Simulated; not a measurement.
# Ge2Cd2La, r2SCAN: a self-consistent calculation at fixed positions

Program: an electronic-structure code (development build), plane waves with its own PAW datasets. The cell is a known structure type with other elements put in, at an estimated volume, with no exact symmetry. It was generated, and needn't be a real material.

## Input

Lengths are in Å, energies in eV and positions fractional. Keys for the starting density, mixing and convergence are left out.

```yaml
crystal:
  lattice:
    - [2.16155364, 4.07593592, 0.03759699]
    - [-2.31831217, 4.16644136, 0.00475726]
    - [0.05359561, 0.0399094, 7.42516928]
  atoms:
    - { symbol: Ge, position: [0.328854, 0.339815, 0.247861] }
    - { symbol: Ge, position: [0.620825, 0.707958, 0.716616] }
    - { symbol: Cd, position: [0.348924, 0.317451, 0.642457] }
    - { symbol: Cd, position: [0.676947, 0.642486, 0.39058] }
    - { symbol: La, position: [0.979262, 0.966969, 0.98278] }
kpoints:
  mp_grid: { grid: [5, 5, 3], shift: [0.5, 0.0, 0.5] }
magnetization:
  spin_polarized: false
scf:
  occupations: { method: cold, width: 0.0763 }
  lower_state_search: "off"
hamiltonian:
  pseudopotentials: { kind: paw }
  xc: r2scan
basis:
  ecutwfc: 500
```

## Result

- Free energy: -31408.0873 eV per cell, -6281.6175 eV per atom (its zero depends on the PAW datasets)
- Energy extrapolated to zero smearing: -31408.0861 eV per cell
- Valence electrons: 79
- k-points at the start of the run: 38
- Spin: not polarised

Electrons near each atom are the smooth valence density's integral over a sphere (radii in Å: Ge 1.40, Cd 1.40, La 1.40). The spheres may overlap, only waves up to 11 Å⁻¹ are summed, and the values aren't ionic charges.

| Atom | Electrons |
|---|---|
| Ge 1 | 12.85 |
| Ge 2 | 13.10 |
| Cd 3 | 18.78 |
| Cd 4 | 18.78 |
| La 5 | 8.11 |

Long-wave Fourier components of the smooth valence density, as its integral over the cell times exp(-iG·r), in electrons:

| h k l | d, Å | Re | Im |
|---|---|---|---|
| 0 0 1 | 7.424 | -19.5 | 3.37 |
| 1 1 0 | 4.119 | -20.0 | 1.26 |
| 0 1 0 | 4.000 | -19.5 | 0.54 |
| 1 0 0 | 3.870 | -23.6 | -0.07 |
| 0 0 2 | 3.712 | -15.9 | -3.46 |
| 1 1 1 | 3.618 | 15.0 | 5.12 |
| 1 1 -1 | 3.585 | 15.7 | 7.27 |
| 0 1 -1 | 3.533 | 17.5 | -6.33 |
| 0 1 1 | 3.510 | 15.0 | 2.86 |
| 1 0 1 | 3.458 | 17.9 | -8.21 |
| 1 0 -1 | 3.407 | 15.1 | 0.77 |
| 1 1 2 | 2.772 | 30.8 | -0.60 |
| 1 1 -2 | 2.743 | -6.69 | -7.66 |
| 0 1 -2 | 2.732 | 27.5 | 5.53 |

This state isn't known to be the ground state.
